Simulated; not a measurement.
# In2Li4Au2, PBE: a self-consistent calculation at fixed positions

Program: an electronic-structure code (development build), plane waves with its own PAW datasets. The cell is a slab in vacuum. It was generated, and needn't be a real material.

## Input

Lengths are in Å, energies in eV and positions fractional. Keys for the starting density, mixing and convergence are left out.

```yaml
crystal:
  lattice:
    - [4.866145, 0.0, 0.0]
    - [2.405787, 3.928586, 0.0]
    - [0.0, 0.0, 23.27670456]
  atoms:
    - { symbol: In, position: [0.110361, 0.009962, 0.36517197] }
    - { symbol: In, position: [0.35386, 0.453486, 0.52458649] }
    - { symbol: Li, position: [0.337057, 0.439161, 0.39341193] }
    - { symbol: Li, position: [0.726295, 0.75128, 0.56647755] }
    - { symbol: Au, position: [0.036702, 0.131991, 0.47990027] }
    - { symbol: Au, position: [0.345047, 0.498059, 0.63482803] }
    - { symbol: Li, position: [0.72912, 0.71519, 0.44728322] }
    - { symbol: Li, position: [0.008941, 0.137766, 0.60121795] }
kpoints:
  mp_grid: { grid: [4, 5, 1], shift: [0.0, 0.0, 0.0] }
magnetization:
  spin_polarized: false
scf:
  occupations: { method: fermi_dirac }
  lower_state_search: "off"
hamiltonian:
  pseudopotentials: { kind: paw }
  xc: pbe
efield:
  axis: 3
  dipole_correction: true
basis:
  ecutwfc: 420
```

## Result

- Free energy: -38313.5812 eV per cell, -4789.1976 eV per atom (its zero depends on the PAW datasets)
- Energy extrapolated to zero smearing: -38313.5175 eV per cell
- Valence electrons: 76
- k-points at the start of the run: 11
- Spin: not polarised

Electrons near each atom are the smooth valence density's integral over a sphere (radii in Å: In 1.40, Li 1.40, Au 1.40). The spheres may overlap, only waves up to 11 Å⁻¹ are summed, and the values aren't ionic charges.

| Atom | Electrons |
|---|---|
| In 1 | 11.42 |
| In 2 | 11.55 |
| Li 3 | 2.72 |
| Li 4 | 2.61 |
| Au 5 | 17.87 |
| Au 6 | 17.79 |
| Li 7 | 2.76 |
| Li 8 | 2.64 |

Long-wave Fourier components of the smooth valence density, as its integral over the cell times exp(-iG·r), in electrons:

| h k l | d, Å | Re | Im |
|---|---|---|---|
| 0 0 1 | 23.277 | -62.5 | 4.24 |
| 0 0 2 | 11.638 | 31.5 | -5.36 |
| 0 0 3 | 7.759 | -3.00 | 2.43 |
| 0 0 4 | 5.819 | -7.05 | 2.68 |
| 0 0 5 | 4.655 | -2.13 | -6.71 |
| 1 0 0 | 4.150 | 7.98 | -26.7 |
| 1 1 0 | 4.124 | 22.8 | 1.16 |
| 1 0 1 | 4.085 | -4.09 | 7.92 |
| 1 0 -1 | 4.085 | -12.0 | 32.4 |
| 1 1 1 | 4.061 | -32.1 | 1.67 |
| 1 1 -1 | 4.061 | -2.97 | -0.03 |
| 0 1 0 | 3.929 | -5.35 | -11.9 |
| 1 0 2 | 3.909 | 2.79 | 11.7 |
| 1 0 -2 | 3.909 | 13.5 | -22.4 |

This state isn't known to be the ground state.
